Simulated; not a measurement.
# B8Fe8Ho4, a composed functional: a self-consistent calculation at fixed positions

Program: an electronic-structure code (development build), plane waves with its own PAW datasets. The cell is strained, with displaced atoms. It was generated, and needn't be a real material.

## Input

Lengths are in Å, energies in eV and positions fractional. Keys for the starting density, mixing and convergence are left out.

```yaml
crystal:
  lattice:
    - [-0.12655, 7.021743, 0.201241]
    - [6.952313, -0.12655, 0.062394]
    - [1.664758, 1.589357, -4.649033]
  atoms:
    - { symbol: B, position: [0.175487, 0.191034, 0.259272] }
    - { symbol: B, position: [0.159249, 0.673855, 0.27743] }
    - { symbol: B, position: [0.681947, 0.190245, 0.256672] }
    - { symbol: B, position: [0.69388, 0.707889, 0.24126] }
    - { symbol: B, position: [0.311701, 0.297601, 0.764901] }
    - { symbol: B, position: [0.342557, 0.826163, 0.734337] }
    - { symbol: B, position: [0.77981, 0.301484, 0.763557] }
    - { symbol: B, position: [0.844892, 0.829205, 0.74925] }
    - { symbol: Fe, position: [0.364191, 0.138753, 0.474986] }
    - { symbol: Fe, position: [0.374552, 0.62077, 0.478656] }
    - { symbol: Fe, position: [0.870254, 0.095159, 0.48855] }
    - { symbol: Fe, position: [0.869698, 0.598979, 0.54306] }
    - { symbol: Fe, position: [0.123515, 0.36896, 0.486913] }
    - { symbol: Fe, position: [0.153458, 0.847576, 0.505043] }
    - { symbol: Fe, position: [0.605749, 0.385272, 0.49322] }
    - { symbol: Fe, position: [0.613807, 0.853396, 0.493656] }
    - { symbol: Ho, position: [0.017951, 0.014942, 0.986657] }
    - { symbol: Ho, position: [0.991366, 0.493109, 0.995894] }
    - { symbol: Ho, position: [0.503501, 0.989029, 0.012292] }
    - { symbol: Ho, position: [0.464403, 0.496026, 0.007356] }
kpoints:
  mp_grid: { grid: [3, 3, 4], shift: [0.5, 0.0, 0.0] }
magnetization:
  spin_polarized: false
scf:
  occupations: { method: gaussian, width: 0.0385 }
  lower_state_search: "off"
hamiltonian:
  pseudopotentials: { kind: paw }
  xc: { exchange: { slater: 0.61, pbe: 0.39 }, correlation: lda }
basis:
  ecutwfc: 420
```

## Result

- Free energy: -81720.6241 eV per cell, -4086.0312 eV per atom (its zero depends on the PAW datasets)
- Energy extrapolated to zero smearing: -81720.5615 eV per cell
- Valence electrons: 236
- k-points at the start of the run: 19
- Spin: not polarised

Electrons near each atom are the smooth valence density's integral over a sphere (radii in Å: B 1.15, Fe 1.40, Ho 1.40). The spheres may overlap, only waves up to 11 Å⁻¹ are summed, and the values aren't ionic charges.

| Atom | Electrons |
|---|---|
| B 1 | 3.13 |
| B 2 | 3.13 |
| B 3 | 2.90 |
| B 4 | 2.99 |
| B 5 | 2.93 |
| B 6 | 3.06 |
| B 7 | 2.85 |
| B 8 | 2.96 |
| Fe 9 | 16.56 |
| Fe 10 | 16.55 |
| Fe 11 | 16.44 |
| Fe 12 | 16.40 |
| Fe 13 | 16.53 |
| Fe 14 | 16.58 |
| Fe 15 | 16.41 |
| Fe 16 | 16.59 |
| Ho 17 | 19.20 |
| Ho 18 | 19.19 |
| Ho 19 | 19.21 |
| Ho 20 | 19.24 |

Long-wave Fourier components of the smooth valence density, as its integral over the cell times exp(-iG·r), in electrons:

| h k l | d, Å | Re | Im |
|---|---|---|---|
| 1 0 0 | 6.697 | -3.29 | -8.24 |
| 0 1 0 | 6.560 | -3.97 | 0.27 |
| 1 -1 0 | 5.029 | 1.69 | 5.30 |
| 0 0 1 | 4.708 | -41.6 | -3.39 |
| 0 1 1 | 4.614 | -0.10 | -5.80 |
| 1 0 1 | 4.548 | -0.73 | 7.78 |
| 1 1 0 | 4.405 | -0.92 | -2.63 |
| 1 1 1 | 4.218 | -0.34 | -0.43 |
| 1 -1 -1 | 3.485 | -7.53 | 2.26 |
| 1 0 -1 | 3.401 | 7.38 | -7.11 |
| 1 -1 1 | 3.391 | 4.54 | 2.47 |
| 2 0 0 | 3.348 | 46.0 | 4.76 |
| 0 1 -1 | 3.339 | 6.64 | -2.13 |
| 0 2 0 | 3.280 | 48.4 | 1.91 |

This state isn't known to be the ground state.
